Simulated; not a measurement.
# O2, r2SCAN: a self-consistent calculation at fixed positions

Program: an electronic-structure code (development build), plane waves with its own PAW datasets. The system is an isolated atom, molecule or cluster in a periodic box.

## Input

Lengths are in Å, energies in eV and positions fractional. Keys for the starting density, mixing and convergence are left out.

```yaml
crystal:
  lattice:
    - [11.914713, 0.0, 0.0]
    - [0.0, 10.078209, 0.0]
    - [0.0, 0.0, 11.961031]
  atoms:
    - { symbol: O, position: [0.834959, 0.434351, 0.767248] }
    - { symbol: O, position: [0.868688, 0.550393, 0.72992] }
kpoints:
  mp_grid: { grid: [1, 1, 1], shift: [0.0, 0.0, 0.0] }
magnetization:
  spin_polarized: false
scf:
  occupations: { method: fermi_dirac }
  lower_state_search: "off"
hamiltonian:
  pseudopotentials: { kind: paw }
  xc: r2scan
basis:
  ecutwfc: 500
```

## Result

- Free energy: -1130.2109 eV per cell, -565.1054 eV per atom (its zero depends on the PAW datasets)
- Energy extrapolated to zero smearing: -1130.0722 eV per cell
- Valence electrons: 12
- k-points at the start of the run: 1
- Spin: not polarised

Electrons near each atom are the smooth valence density's integral over a sphere (radii in Å: O 0.95). The spheres may overlap, only waves up to 11 Å⁻¹ are summed, and the values aren't ionic charges.

| Atom | Electrons |
|---|---|
| O 1 | 5.60 |
| O 2 | 5.60 |

Long-wave Fourier components of the smooth valence density, as its integral over the cell times exp(-iG·r), in electrons:

| h k l | d, Å | Re | Im |
|---|---|---|---|
| 0 0 1 | 11.961 | -0.10 | 11.6 |
| 1 0 0 | 11.915 | 6.95 | 9.34 |
| 0 1 0 | 10.078 | -10.8 | -0.52 |
| 1 0 1 | 8.441 | -9.24 | 6.74 |
| 1 0 -1 | 8.441 | 8.89 | -6.74 |
| 0 1 1 | 7.707 | 0.62 | -11.0 |
| 0 1 -1 | 7.707 | -0.39 | 10.0 |
| 1 1 0 | 7.695 | -5.63 | -8.37 |
| 1 -1 0 | 7.695 | -6.95 | -8.46 |
| 1 1 1 | 6.471 | 8.66 | -5.71 |
| 1 1 -1 | 6.471 | -7.58 | 5.20 |
| 1 -1 1 | 6.471 | 8.01 | -6.46 |
| 1 -1 -1 | 6.471 | -8.40 | 7.03 |
| 0 0 2 | 5.981 | -10.6 | -0.19 |

This state isn't known to be the ground state.
